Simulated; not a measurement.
# LaCsNb2O7, r2SCAN: a self-consistent calculation at fixed positions

Program: an electronic-structure code (development build), plane waves with its own PAW datasets. The cell matches entry 2004917 of the Crystallography Open Database, at 1.032 times its volume per atom.

## Input

Lengths are in Å, energies in eV and positions fractional. Keys for the starting density, mixing and convergence are left out.

```yaml
crystal:
  lattice:
    - [3.9495338, 0.0, 0.0]
    - [0.0, 3.9495338, 0.0]
    - [0.0, 0.0, 11.27860727]
  atoms:
    - { symbol: La, position: [0.0, 0.0, 0.0] }
    - { symbol: Cs, position: [0.0, 0.0, 0.5] }
    - { symbol: Nb, position: [0.5, 0.5, 0.20139] }
    - { symbol: Nb, position: [0.5, 0.5, 0.79861] }
    - { symbol: O, position: [0.0, 0.5, 0.1634] }
    - { symbol: O, position: [0.5, 0.0, 0.1634] }
    - { symbol: O, position: [0.0, 0.5, 0.8366] }
    - { symbol: O, position: [0.5, 0.0, 0.8366] }
    - { symbol: O, position: [0.5, 0.5, 0.3569] }
    - { symbol: O, position: [0.5, 0.5, 0.6431] }
    - { symbol: O, position: [0.5, 0.5, 0.0] }
kpoints:
  mp_grid: { grid: [5, 5, 2], shift: [0.5, 0.5, 0.5] }
magnetization:
  spin_polarized: false
scf:
  occupations: { method: methfessel_paxton, width: 0.0103 }
  lower_state_search: "off"
hamiltonian:
  pseudopotentials: { kind: paw }
  xc: r2scan
basis:
  ecutwfc: 500
```

## Result

- Free energy: -25073.7651 eV per cell, -2279.4332 eV per atom (its zero depends on the PAW datasets)
- Energy extrapolated to zero smearing: -25073.7651 eV per cell
- Valence electrons: 88
- k-points at the start of the run: 6
- Spin: not polarised

Electrons near each atom are the smooth valence density's integral over a sphere (radii in Å: La 1.40, Cs 1.40, Nb 1.40, O 0.95). The spheres may overlap, only waves up to 11 Å⁻¹ are summed, and the values aren't ionic charges.

| Atom | Electrons |
|---|---|
| La 1 | 8.04 |
| Cs 2 | 6.68 |
| Nb 3 | 12.14 |
| Nb 4 | 12.14 |
| O 5 | 5.79 |
| O 6 | 5.79 |
| O 7 | 5.79 |
| O 8 | 5.79 |
| O 9 | 5.76 |
| O 10 | 5.76 |
| O 11 | 5.72 |

Long-wave Fourier components of the smooth valence density, as its integral over the cell times exp(-iG·r), in electrons:

| h k l | d, Å | Re | Im |
|---|---|---|---|
| 0 0 1 | 11.279 | 20.0 | 0.00 |
| 0 0 2 | 5.639 | -9.94 | 0.00 |
| 0 1 0 | 3.950 | -22.1 | 0.00 |
| 1 0 0 | 3.950 | -22.1 | 0.00 |
| 0 0 3 | 3.760 | -17.5 | 0.00 |
| 0 1 1 | 3.728 | -2.48 | 0.00 |
| 0 1 -1 | 3.728 | -2.48 | 0.00 |
| 1 0 1 | 3.728 | -2.48 | 0.00 |
| 1 0 -1 | 3.728 | -2.48 | 0.00 |
| 0 1 2 | 3.235 | 16.9 | 0.00 |
| 0 1 -2 | 3.235 | 16.9 | 0.00 |
| 1 0 2 | 3.235 | 16.9 | 0.00 |
| 1 0 -2 | 3.235 | 16.9 | 0.00 |
| 0 0 4 | 2.820 | -2.92 | 0.00 |

This state isn't known to be the ground state.
